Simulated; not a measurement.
# CaCd2As2, r2SCAN: a self-consistent calculation at fixed positions

Program: an electronic-structure code (development build), plane waves with its own PAW datasets. The cell is a known structure type with other elements put in, then strained and with its atoms displaced. It was generated, and needn't be a real material.

## Input

Lengths are in Å, energies in eV and positions fractional. Keys for the starting density, mixing and convergence are left out.

```yaml
crystal:
  lattice:
    - [2.305378, 3.949789, 0.02609]
    - [-2.364342, 3.983832, 0.067714]
    - [-0.068382, 0.088974, 7.638063]
  atoms:
    - { symbol: Ca, position: [0.972886, 0.0069, 0.999255] }
    - { symbol: Cd, position: [0.338843, 0.34297, 0.621206] }
    - { symbol: Cd, position: [0.685741, 0.646592, 0.369474] }
    - { symbol: As, position: [0.331604, 0.329393, 0.259871] }
    - { symbol: As, position: [0.69827, 0.640123, 0.749872] }
kpoints:
  mp_grid: { grid: [5, 5, 3], shift: [0.5, 0.0, 0.0] }
magnetization:
  spin_polarized: false
scf:
  occupations: { method: fermi_dirac }
  lower_state_search: "off"
hamiltonian:
  pseudopotentials: { kind: paw }
  xc: r2scan
basis:
  ecutwfc: 500
```

## Result

- Free energy: -28090.3920 eV per cell, -5618.0784 eV per atom (its zero depends on the PAW datasets)
- Energy extrapolated to zero smearing: -28090.3918 eV per cell
- Valence electrons: 80
- k-points at the start of the run: 38
- Spin: not polarised

Electrons near each atom are the smooth valence density's integral over a sphere (radii in Å: Ca 1.40, Cd 1.40, As 1.40). The spheres may overlap, only waves up to 11 Å⁻¹ are summed, and the values aren't ionic charges.

| Atom | Electrons |
|---|---|
| Ca 1 | 8.25 |
| Cd 2 | 18.65 |
| Cd 3 | 18.65 |
| As 4 | 14.05 |
| As 5 | 14.02 |

Long-wave Fourier components of the smooth valence density, as its integral over the cell times exp(-iG·r), in electrons:

| h k l | d, Å | Re | Im |
|---|---|---|---|
| 0 0 1 | 7.636 | -18.3 | -0.67 |
| 0 1 0 | 4.049 | -24.8 | -2.19 |
| 1 0 0 | 3.998 | -17.4 | 3.19 |
| 1 1 0 | 3.966 | -20.1 | 1.46 |
| 0 0 2 | 3.818 | -16.9 | 1.46 |
| 0 1 1 | 3.618 | 17.5 | 0.39 |
| 1 1 1 | 3.553 | 16.3 | 0.41 |
| 1 0 -1 | 3.547 | 17.8 | 0.70 |
| 0 1 -1 | 3.538 | 19.8 | 2.05 |
| 1 0 1 | 3.537 | 14.4 | 2.27 |
| 1 1 -1 | 3.486 | 15.7 | -1.90 |
| 0 1 2 | 2.816 | -3.71 | -1.68 |
| 1 1 2 | 2.783 | 37.1 | 0.49 |
| 1 0 -2 | 2.766 | 34.2 | -2.46 |

This state isn't known to be the ground state.
